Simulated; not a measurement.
# Tb2O4, PBE +U: a self-consistent calculation at fixed positions

Program: an electronic-structure code (development build), plane waves with its own PAW datasets. The cell is a known structure type with other elements put in, at an estimated volume. It was generated, and needn't be a real material.

## Input

Lengths are in Å, energies in eV and positions fractional. Keys for the starting density, mixing and convergence are left out.

```yaml
crystal:
  lattice:
    - [2.57992227, 2.57992227, 0.0]
    - [-2.57992227, 2.57992227, 0.0]
    - [0.0, 0.0, 5.15984454]
  symmetry: { detect: false, time_reversal: true }
  atoms:
    - { symbol: Tb, position: [0.0, 0.0, 0.0], spin: 7.0 }
    - { symbol: Tb, position: [0.5, 0.5, 0.5], spin: -7.0 }
    - { symbol: O, position: [0.5, 0.0, 0.25] }
    - { symbol: O, position: [0.0, 0.5, 0.75] }
    - { symbol: O, position: [0.5, 0.0, 0.75] }
    - { symbol: O, position: [0.0, 0.5, 0.25] }
kpoints:
  mp_grid: { grid: [5, 5, 4], shift: [0.5, 0.5, 0.0] }
magnetization:
  spin_polarized: true
scf:
  occupations: { method: fermi_dirac, width: 0.0921 }
  lower_state_search: "off"
hamiltonian:
  pseudopotentials: { kind: paw }
  xc: pbe
  hubbard:
    projectors: all-electron-ortho-atomic
    sites: [{ l: f, u_eff: 6.19, site: 0 }, { l: f, u_eff: 6.19, site: 1 }]
basis:
  ecutwfc: 420
```

## Result

- Free energy: -22161.6502 eV per cell, -3693.6084 eV per atom (its zero depends on the PAW datasets)
- Energy extrapolated to zero smearing: -22161.6233 eV per cell
- Valence electrons: 62
- k-points at the start of the run: 51
- Spin: collinear
- Total spin moment of the cell: about 0.0 μB

Electrons near each atom are the smooth valence density's integral over a sphere (radii in Å: Tb 1.40, O 0.95). The spheres may overlap, only waves up to 11 Å⁻¹ are summed, and the values aren't ionic charges. The spin moments are the program's own, from other spheres that don't overlap.

| Atom | Electrons | Spin moment, μB |
|---|---|---|
| Tb 1 | 17.00 | 6.37 |
| Tb 2 | 17.00 | -6.37 |
| O 3 | 5.76 | 0.00 |
| O 4 | 5.76 | 0.00 |
| O 5 | 5.76 | 0.00 |
| O 6 | 5.76 | 0.00 |

Long-wave Fourier components of the smooth valence density, as its integral over the cell times exp(-iG·r), in electrons:

| h k l | d, Å | Re | Im |
|---|---|---|---|
| 0 1 1 | 2.979 | 22.7 | 0.00 |
| 0 1 -1 | 2.979 | 22.7 | 0.00 |
| 1 0 1 | 2.979 | 22.7 | 0.00 |
| 1 0 -1 | 2.979 | 22.7 | 0.00 |
| 0 0 2 | 2.580 | 3.68 | 0.00 |
| 1 1 0 | 2.580 | 3.68 | 0.00 |
| 1 -1 0 | 2.580 | 3.68 | 0.00 |
| 0 2 0 | 1.824 | 23.6 | 0.00 |
| 1 1 2 | 1.824 | 23.6 | 0.00 |
| 1 1 -2 | 1.824 | 23.6 | 0.00 |
| 1 -1 2 | 1.824 | 23.6 | 0.00 |
| 1 -1 -2 | 1.824 | 23.6 | 0.00 |
| 2 0 0 | 1.824 | 23.6 | 0.00 |
| 0 1 3 | 1.556 | 9.66 | 0.00 |

This state isn't known to be the ground state. An open f shell has many self-consistent states, and a run often ends in a higher one.
